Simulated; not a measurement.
# Rh4O8Mg2, LDA: a self-consistent calculation at fixed positions

Program: an electronic-structure code (development build), plane waves with its own PAW datasets. The cell is strained, with displaced atoms. It was generated, and needn't be a real material.

## Input

Lengths are in Å, energies in eV and positions fractional. Keys for the starting density, mixing and convergence are left out.

```yaml
crystal:
  lattice:
    - [-0.028392, 4.438995, 4.221774]
    - [4.247774, 0.072419, 4.120964]
    - [4.352676, 4.443086, -0.032483]
  atoms:
    - { symbol: Rh, position: [0.64923, 0.604114, 0.621525] }
    - { symbol: Rh, position: [0.130996, 0.633109, 0.629573] }
    - { symbol: Rh, position: [0.633101, 0.612926, 0.128922] }
    - { symbol: Rh, position: [0.634004, 0.115925, 0.629008] }
    - { symbol: O, position: [0.380439, 0.386768, 0.392105] }
    - { symbol: O, position: [0.393574, 0.895175, 0.855589] }
    - { symbol: O, position: [0.376765, 0.371284, 0.875272] }
    - { symbol: O, position: [0.868626, 0.39028, 0.848055] }
    - { symbol: O, position: [0.854817, 0.397603, 0.384688] }
    - { symbol: O, position: [0.860644, 0.866403, 0.861567] }
    - { symbol: O, position: [0.402743, 0.844946, 0.378342] }
    - { symbol: O, position: [0.878493, 0.852367, 0.401015] }
    - { symbol: Mg, position: [0.004263, 0.995651, 0.994953] }
    - { symbol: Mg, position: [0.239954, 0.264579, 0.235459] }
kpoints:
  mp_grid: { grid: [4, 4, 4], shift: [0.5, 0.5, 0.0] }
magnetization:
  spin_polarized: false
scf:
  occupations: { method: fermi_dirac }
  lower_state_search: "off"
hamiltonian:
  pseudopotentials: { kind: paw }
  xc: lda
basis:
  ecutwfc: 420
```

## Result

- Free energy: -33356.4640 eV per cell, -2382.6046 eV per atom (its zero depends on the PAW datasets)
- Energy extrapolated to zero smearing: -33356.4536 eV per cell
- Valence electrons: 136
- k-points at the start of the run: 32
- Spin: not polarised

Electrons near each atom are the smooth valence density's integral over a sphere (radii in Å: Rh 1.40, O 0.95, Mg 1.40). The spheres may overlap, only waves up to 11 Å⁻¹ are summed, and the values aren't ionic charges.

| Atom | Electrons |
|---|---|
| Rh 1 | 16.73 |
| Rh 2 | 16.50 |
| Rh 3 | 16.46 |
| Rh 4 | 16.60 |
| O 5 | 5.63 |
| O 6 | 5.64 |
| O 7 | 5.65 |
| O 8 | 5.67 |
| O 9 | 5.70 |
| O 10 | 5.70 |
| O 11 | 5.63 |
| O 12 | 5.64 |
| Mg 13 | 9.72 |
| Mg 14 | 9.92 |

Long-wave Fourier components of the smooth valence density, as its integral over the cell times exp(-iG·r), in electrons:

| h k l | d, Å | Re | Im |
|---|---|---|---|
| 0 0 1 | 5.019 | -13.4 | 14.6 |
| 1 0 0 | 5.015 | -10.8 | 15.5 |
| 1 1 1 | 4.965 | -14.9 | -11.2 |
| 0 1 0 | 4.857 | -15.1 | 12.4 |
| 1 0 1 | 4.404 | -1.74 | -1.33 |
| 0 1 1 | 4.312 | 2.40 | 0.49 |
| 1 1 0 | 4.186 | -1.22 | 0.22 |
| 1 1 2 | 3.109 | 14.4 | 0.93 |
| 2 1 1 | 3.059 | 14.8 | 2.90 |
| 1 -1 0 | 3.054 | 14.1 | -3.38 |
| 1 0 -1 | 3.052 | 14.2 | -3.77 |
| 0 1 -1 | 3.010 | 14.4 | -5.03 |
| 1 2 1 | 2.957 | 14.2 | -4.78 |
| 2 1 2 | 2.655 | 19.4 | -21.2 |

This state isn't known to be the ground state.
